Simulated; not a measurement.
# SmSb, a composed functional: a self-consistent calculation at fixed positions

Program: an electronic-structure code (development build), plane waves with its own PAW datasets. The cell is a known structure type with other elements put in, then strained and with its atoms displaced. It was generated, and needn't be a real material.

## Input

Lengths are in Å, energies in eV and positions fractional. Keys for the starting density, mixing and convergence are left out.

```yaml
crystal:
  lattice:
    - [-0.044909, 3.010844, 3.049939]
    - [3.059932, -0.009841, 3.014871]
    - [3.167372, 3.083216, -0.117281]
  atoms:
    - { symbol: Sm, position: [0.001303, 0.038211, 0.978456] }
    - { symbol: Sb, position: [0.537768, 0.491405, 0.508052] }
kpoints:
  mp_grid: { grid: [5, 5, 5], shift: [0.0, 0.0, 0.0] }
magnetization:
  spin_polarized: false
scf:
  occupations: { method: fermi_dirac, width: 0.0325 }
  lower_state_search: "off"
hamiltonian:
  pseudopotentials: { kind: paw }
  xc: { exchange: slater, correlation: lda }
basis:
  ecutwfc: 420
```

## Result

- Free energy: -14381.6495 eV per cell, -7190.8248 eV per atom (its zero depends on the PAW datasets)
- Energy extrapolated to zero smearing: -14381.5496 eV per cell
- Valence electrons: 31
- k-points at the start of the run: 63
- Spin: not polarised

Electrons near each atom are the smooth valence density's integral over a sphere (radii in Å: Sm 1.40, Sb 1.40). The spheres may overlap, only waves up to 11 Å⁻¹ are summed, and the values aren't ionic charges.

| Atom | Electrons |
|---|---|
| Sm 1 | 13.73 |
| Sb 2 | 13.33 |

Long-wave Fourier components of the smooth valence density, as its integral over the cell times exp(-iG·r), in electrons:

| h k l | d, Å | Re | Im |
|---|---|---|---|
| 0 0 1 | 3.684 | -0.21 | 1.93 |
| 1 0 0 | 3.571 | 0.14 | 2.33 |
| 0 1 0 | 3.520 | -0.43 | -2.93 |
| 1 1 1 | 3.504 | 0.06 | 1.23 |
| 0 1 1 | 3.133 | 18.2 | -0.90 |
| 1 1 0 | 3.087 | 17.6 | -3.84 |
| 1 0 1 | 3.051 | 17.3 | -1.47 |
| 1 0 -1 | 2.254 | 12.7 | -2.12 |
| 1 1 2 | 2.207 | 12.2 | -1.70 |
| 0 1 -1 | 2.199 | 12.0 | -1.51 |
| 1 -1 0 | 2.165 | 11.8 | -0.49 |
| 1 2 1 | 2.148 | 11.6 | -3.13 |
| 2 1 1 | 2.142 | 11.3 | -3.55 |
| 0 1 2 | 1.923 | -0.72 | 0.43 |

This state isn't known to be the ground state.
